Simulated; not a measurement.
# Na4In2Zn9Er, PBE: a self-consistent calculation at fixed positions

Program: an electronic-structure code (development build), plane waves with its own PAW datasets. The cell is a crystal's, with a point defect. It was generated, and needn't be a real material.

## Input

Lengths are in Å, energies in eV and positions fractional. Keys for the starting density, mixing and convergence are left out.

```yaml
crystal:
  lattice:
    - [4.461935, 0.070355, -0.018756]
    - [2.101468, -8.069919, 0.011846]
    - [0.037647, 0.023144, -9.027846]
  atoms:
    - { symbol: Na, position: [0.791629, 0.410723, 0.765743] }
    - { symbol: Na, position: [0.212235, 0.590571, 0.254609] }
    - { symbol: Na, position: [0.997615, 0.000432, 0.000319] }
    - { symbol: Na, position: [0.992144, 0.011881, 0.496293] }
    - { symbol: In, position: [0.412171, 0.107782, 0.745477] }
    - { symbol: In, position: [0.55626, 0.89243, 0.250961] }
    - { symbol: Zn, position: [0.182774, 0.635094, 0.879801] }
    - { symbol: Zn, position: [0.817764, 0.370229, 0.396896] }
    - { symbol: Zn, position: [0.790229, 0.382388, 0.11098] }
    - { symbol: Zn, position: [0.191386, 0.629849, 0.609648] }
    - { symbol: Er, position: [0.336155, 0.313334, 0.979103] }
    - { symbol: Zn, position: [0.656261, 0.677511, 0.483295] }
    - { symbol: Zn, position: [0.667429, 0.691754, 0.01958] }
    - { symbol: Zn, position: [0.357267, 0.315639, 0.513894] }
    - { symbol: Zn, position: [0.616926, 0.796461, 0.757542] }
    - { symbol: Zn, position: [0.378324, 0.194351, 0.247052] }
kpoints:
  mp_grid: { grid: [4, 3, 2], shift: [0.0, 0.5, 0.0] }
magnetization:
  spin_polarized: false
scf:
  occupations: { method: fermi_dirac }
  lower_state_search: "off"
hamiltonian:
  pseudopotentials: { kind: paw }
  xc: pbe
basis:
  ecutwfc: 420
```

## Result

- Free energy: -59096.6962 eV per cell, -3693.5435 eV per atom (its zero depends on the PAW datasets)
- Energy extrapolated to zero smearing: -59096.3393 eV per cell
- Valence electrons: 192
- k-points at the start of the run: 14
- Spin: not polarised

Electrons near each atom are the smooth valence density's integral over a sphere (radii in Å: Na 1.40, In 1.40, Zn 1.40, Er 1.40). The spheres may overlap, only waves up to 11 Å⁻¹ are summed, and the values aren't ionic charges.

| Atom | Electrons |
|---|---|
| Na 1 | 8.42 |
| Na 2 | 8.39 |
| Na 3 | 8.30 |
| Na 4 | 8.26 |
| In 5 | 11.61 |
| In 6 | 11.55 |
| Zn 7 | 11.34 |
| Zn 8 | 11.27 |
| Zn 9 | 11.43 |
| Zn 10 | 11.28 |
| Er 11 | 20.33 |
| Zn 12 | 11.28 |
| Zn 13 | 11.30 |
| Zn 14 | 11.30 |
| Zn 15 | 11.23 |
| Zn 16 | 11.34 |

Long-wave Fourier components of the smooth valence density, as its integral over the cell times exp(-iG·r), in electrons:

| h k l | d, Å | Re | Im |
|---|---|---|---|
| 0 0 1 | 9.027 | 9.27 | 1.71 |
| 0 1 0 | 8.102 | -24.6 | -8.08 |
| 0 1 -1 | 6.045 | 9.98 | -5.33 |
| 0 1 1 | 6.015 | -15.0 | -7.71 |
| 0 0 2 | 4.514 | 14.0 | 4.84 |
| 1 0 0 | 4.335 | -24.7 | -7.10 |
| 1 1 0 | 4.266 | -25.8 | 3.88 |
| 0 2 0 | 4.051 | -23.7 | 3.10 |
| 0 1 -2 | 3.951 | -17.7 | -6.88 |
| 0 1 2 | 3.935 | -13.9 | -10.3 |
| 1 0 1 | 3.922 | 4.92 | -3.77 |
| 1 0 -1 | 3.894 | -11.3 | -5.88 |
| 1 1 1 | 3.867 | -13.9 | 4.76 |
| 1 1 -1 | 3.847 | 1.01 | 5.83 |

This state isn't known to be the ground state.
